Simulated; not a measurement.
# Ni4K2O6, PBE +U: a self-consistent calculation at fixed positions

Program: an electronic-structure code (development build), plane waves with its own PAW datasets. The cell is a known structure type with other elements put in, at an estimated volume. It was generated, and needn't be a real material.

## Input

Lengths are in Å, energies in eV and positions fractional. Keys for the starting density, mixing and convergence are left out.

```yaml
crystal:
  lattice:
    - [2.92997884, 5.0748697, 0.0]
    - [-2.92997884, 5.0748697, 0.0]
    - [-2.92997884, 1.69161959, 6.03943192]
  atoms:
    - { symbol: Ni, position: [0.0, 0.5, 0.0], spin: 2.0 }
    - { symbol: Ni, position: [0.5, 0.0, 0.0], spin: 2.0 }
    - { symbol: Ni, position: [0.5, 0.5, 0.0], spin: 2.0 }
    - { symbol: Ni, position: [0.0, 0.0, 0.0], spin: 2.0 }
    - { symbol: K, position: [0.1686, 0.6628, 0.5058], spin: 0.0 }
    - { symbol: K, position: [0.8314, 0.3372, 0.4942], spin: 0.0 }
    - { symbol: O, position: [0.1224, 0.7552, 0.8497], spin: 0.0 }
    - { symbol: O, position: [0.1224, 0.2727, 0.8497], spin: 0.0 }
    - { symbol: O, position: [0.6049, 0.2727, 0.8497], spin: 0.0 }
    - { symbol: O, position: [0.8776, 0.2448, 0.1503], spin: 0.0 }
    - { symbol: O, position: [0.3951, 0.7273, 0.1503], spin: 0.0 }
    - { symbol: O, position: [0.8776, 0.7273, 0.1503], spin: 0.0 }
kpoints:
  mp_grid: { grid: [4, 4, 3], shift: [0.0, 0.0, 0.5] }
magnetization:
  spin_polarized: true
scf:
  occupations: { method: gaussian, width: 0.014 }
hamiltonian:
  pseudopotentials: { kind: paw }
  xc: pbe
  hubbard:
    projectors: all-electron-ortho-atomic
    sites: [{ species: Ni, l: d, u_eff: 5.12 }]
basis:
  ecutwfc: 420
```

## Result

- Free energy: -29828.7556 eV per cell, -2485.7296 eV per atom (its zero depends on the PAW datasets)
- Energy extrapolated to zero smearing: -29828.7556 eV per cell
- Valence electrons: 126
- k-points at the start of the run: 26 (the crystal's symmetry wasn't imposed)
- Spin: collinear
- Total spin moment of the cell: about 0.0 μB

Electrons near each atom are the smooth valence density's integral over a sphere (radii in Å: Ni 1.38, K 1.40, O 0.95). The spheres may overlap, only waves up to 11 Å⁻¹ are summed, and the values aren't ionic charges. The spin moments are the program's own, from other spheres that don't overlap.

| Atom | Electrons | Spin moment, μB |
|---|---|---|
| Ni 1 | 18.33 | -0.01 |
| Ni 2 | 18.33 | -0.01 |
| Ni 3 | 18.33 | -0.01 |
| Ni 4 | 18.23 | 0.70 |
| K 5 | 7.89 | 0.00 |
| K 6 | 7.89 | 0.00 |
| O 7 | 5.64 | -0.10 |
| O 8 | 5.64 | -0.10 |
| O 9 | 5.64 | -0.10 |
| O 10 | 5.64 | -0.10 |
| O 11 | 5.64 | -0.10 |
| O 12 | 5.64 | -0.10 |

Long-wave Fourier components of the smooth valence density, as its integral over the cell times exp(-iG·r), in electrons:

| h k l | d, Å | Re | Im |
|---|---|---|---|
| 0 0 1 | 6.039 | 71.1 | 0.00 |
| 0 1 1 | 4.887 | 13.8 | 0.00 |
| 1 0 0 | 4.887 | 13.8 | 0.00 |
| 1 1 0 | 4.887 | 13.8 | 0.00 |
| 0 1 0 | 4.428 | -9.73 | 0.00 |
| 1 0 -1 | 4.428 | -9.73 | 0.00 |
| 1 1 1 | 4.428 | -9.73 | 0.00 |
| 1 1 -1 | 3.379 | 4.20 | 0.00 |
| 0 1 2 | 3.379 | 4.20 | 0.00 |
| 1 0 1 | 3.379 | 4.20 | 0.00 |
| 0 0 2 | 3.020 | 55.3 | 0.00 |
| 0 1 -1 | 2.949 | -2.84 | 0.00 |
| 1 0 -2 | 2.949 | -2.84 | 0.00 |
| 1 1 2 | 2.949 | -2.84 | 0.00 |

This state isn't known to be the ground state.
